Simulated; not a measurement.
# Er2Tl2SrPt3Al2, PBE: a self-consistent calculation at fixed positions

Program: an electronic-structure code (development build), plane waves with its own PAW datasets. The cell is a stack of two films. It was generated, and needn't be a real material.

## Input

Lengths are in Å, energies in eV and positions fractional. Keys for the starting density, mixing and convergence are left out.

```yaml
crystal:
  lattice:
    - [5.63126, -0.034714, -0.00977]
    - [-0.024196, 3.879836, 0.079963]
    - [-0.019089, 0.224163, 11.006471]
  atoms:
    - { symbol: Er, position: [0.599625, 0.366446, 0.119237] }
    - { symbol: Er, position: [0.106397, 0.380891, 0.345584] }
    - { symbol: Tl, position: [0.112386, 0.875276, 0.129241] }
    - { symbol: Tl, position: [0.64006, 0.859868, 0.346056] }
    - { symbol: Sr, position: [0.359869, 0.963477, 0.584736] }
    - { symbol: Pt, position: [0.113819, 0.471086, 0.8308] }
    - { symbol: Pt, position: [0.609958, 0.460405, 0.813996] }
    - { symbol: Pt, position: [0.843552, 0.467279, 0.567101] }
    - { symbol: Al, position: [0.395869, 0.966997, 0.89868] }
    - { symbol: Al, position: [0.887449, 0.998501, 0.711893] }
kpoints:
  mp_grid: { grid: [3, 5, 2], shift: [0.0, 0.0, 0.0] }
magnetization:
  spin_polarized: false
scf:
  occupations: { method: fermi_dirac }
  lower_state_search: "off"
hamiltonian:
  pseudopotentials: { kind: paw }
  xc: pbe
basis:
  ecutwfc: 420
```

## Result

- Free energy: -89253.7409 eV per cell, -8925.3741 eV per atom (its zero depends on the PAW datasets)
- Energy extrapolated to zero smearing: -89253.1422 eV per cell
- Valence electrons: 140
- k-points at the start of the run: 16
- Spin: not polarised

Electrons near each atom are the smooth valence density's integral over a sphere (radii in Å: Er 1.40, Tl 1.40, Sr 1.40, Pt 1.40, Al 1.40). The spheres may overlap, only waves up to 11 Å⁻¹ are summed, and the values aren't ionic charges.

| Atom | Electrons |
|---|---|
| Er 1 | 19.96 |
| Er 2 | 20.05 |
| Tl 3 | 11.35 |
| Tl 4 | 11.38 |
| Sr 5 | 8.09 |
| Pt 6 | 16.93 |
| Pt 7 | 17.04 |
| Pt 8 | 16.97 |
| Al 9 | 2.31 |
| Al 10 | 2.33 |

Long-wave Fourier components of the smooth valence density, as its integral over the cell times exp(-iG·r), in electrons:

| h k l | d, Å | Re | Im |
|---|---|---|---|
| 0 0 1 | 10.999 | -2.05 | -3.85 |
| 1 0 0 | 5.631 | 4.31 | 7.50 |
| 0 0 2 | 5.500 | -15.8 | 5.14 |
| 1 0 -1 | 5.019 | -10.9 | -2.08 |
| 1 0 1 | 5.006 | -17.5 | -4.63 |
| 1 0 -2 | 3.941 | -14.2 | -6.18 |
| 1 0 2 | 3.928 | 13.7 | 17.2 |
| 0 1 0 | 3.877 | -42.4 | -17.7 |
| 0 1 1 | 3.704 | -6.53 | -17.8 |
| 0 0 3 | 3.667 | -20.6 | -10.8 |
| 0 1 -1 | 3.611 | -1.27 | 11.3 |
| 0 1 2 | 3.232 | 10.7 | -11.7 |
| 1 -1 0 | 3.212 | -11.5 | -11.4 |
| 1 1 0 | 3.175 | -6.24 | -11.5 |

This state isn't known to be the ground state.
